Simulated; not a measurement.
# O12Sr4Cu2Cr2, a composed functional: a self-consistent calculation at fixed positions

Program: an electronic-structure code (development build), plane waves with its own PAW datasets. The cell is a slab in vacuum. It was generated, and needn't be a real material.

## Input

Lengths are in Å, energies in eV and positions fractional. Keys for the starting density, mixing and convergence are left out.

```yaml
crystal:
  lattice:
    - [5.217414, 0.0, 0.0]
    - [2.705488, 4.817983, 0.0]
    - [0.0, 0.0, 18.279838]
  atoms:
    - { symbol: O, position: [0.270084, 0.166855, 0.024919] }
    - { symbol: O, position: [0.004625, 0.708735, 0.278684] }
    - { symbol: O, position: [0.744573, 0.21079, 0.049247] }
    - { symbol: O, position: [0.469082, 0.769514, 0.30458] }
    - { symbol: O, position: [0.520015, 0.478043, 0.174224] }
    - { symbol: O, position: [0.240134, 0.042611, 0.429155] }
    - { symbol: O, position: [0.039686, 0.43916, 0.152553] }
    - { symbol: O, position: [0.77163, 0.984403, 0.406104] }
    - { symbol: O, position: [0.22724, 0.644108, 0.045154] }
    - { symbol: O, position: [0.962118, 0.201306, 0.300003] }
    - { symbol: O, position: [0.545187, 0.007203, 0.156187] }
    - { symbol: O, position: [0.271822, 0.562686, 0.410274] }
    - { symbol: Sr, position: [0.072124, 0.958615, 0.1673] }
    - { symbol: Sr, position: [0.803582, 0.516136, 0.41772] }
    - { symbol: Sr, position: [0.711389, 0.684663, 0.034727] }
    - { symbol: Sr, position: [0.444173, 0.234065, 0.291228] }
    - { symbol: Cu, position: [0.759683, 0.597972, 0.228771] }
    - { symbol: Cu, position: [0.48693, 0.159007, 0.481996] }
    - { symbol: Cr, position: [0.39363, 0.325591, 0.102971] }
    - { symbol: Cr, position: [0.112744, 0.890229, 0.355836] }
kpoints:
  mp_grid: { grid: [4, 4, 1], shift: [0.5, 0.5, 0.0] }
magnetization:
  spin_polarized: false
scf:
  occupations: { method: methfessel_paxton, width: 0.0125 }
  lower_state_search: "off"
hamiltonian:
  pseudopotentials: { kind: paw }
  xc: { exchange: r2scan, correlation: pbe }
basis:
  ecutwfc: 500
```

## Result

- Free energy: -41073.0615 eV per cell, -2053.6531 eV per atom (its zero depends on the PAW datasets)
- Energy extrapolated to zero smearing: -41073.0615 eV per cell
- Valence electrons: 178
- k-points at the start of the run: 8
- Spin: not polarised

Electrons near each atom are the smooth valence density's integral over a sphere (radii in Å: O 0.95, Sr 1.40, Cu 1.40, Cr 1.40). The spheres may overlap, only waves up to 11 Å⁻¹ are summed, and the values aren't ionic charges.

| Atom | Electrons |
|---|---|
| O 1 | 5.51 |
| O 2 | 5.70 |
| O 3 | 5.56 |
| O 4 | 5.72 |
| O 5 | 5.73 |
| O 6 | 5.68 |
| O 7 | 5.72 |
| O 8 | 5.72 |
| O 9 | 5.61 |
| O 10 | 5.72 |
| O 11 | 5.72 |
| O 12 | 5.67 |
| Sr 13 | 8.06 |
| Sr 14 | 8.04 |
| Sr 15 | 8.00 |
| Sr 16 | 8.07 |
| Cu 17 | 19.22 |
| Cu 18 | 18.54 |
| Cr 19 | 15.08 |
| Cr 20 | 15.07 |

Long-wave Fourier components of the smooth valence density, as its integral over the cell times exp(-iG·r), in electrons:

| h k l | d, Å | Re | Im |
|---|---|---|---|
| 0 0 1 | 18.280 | -3.71 | -111 |
| 0 0 2 | 9.140 | 2.44 | 0.59 |
| 0 0 3 | 6.093 | -4.33 | -32.3 |
| 0 1 0 | 4.818 | -0.78 | -7.58 |
| 0 1 1 | 4.659 | -14.4 | 8.83 |
| 0 1 -1 | 4.659 | -27.7 | -5.86 |
| 1 1 0 | 4.626 | -13.1 | 10.3 |
| 0 0 4 | 4.570 | 8.14 | 4.13 |
| 1 0 0 | 4.549 | -15.2 | -1.56 |
| 1 1 1 | 4.485 | -3.56 | -1.81 |
| 1 1 -1 | 4.485 | 2.18 | -7.13 |
| 1 0 1 | 4.415 | 6.00 | 1.43 |
| 1 0 -1 | 4.415 | -2.04 | 3.59 |
| 0 1 2 | 4.262 | 2.94 | -6.37 |

This state isn't known to be the ground state.
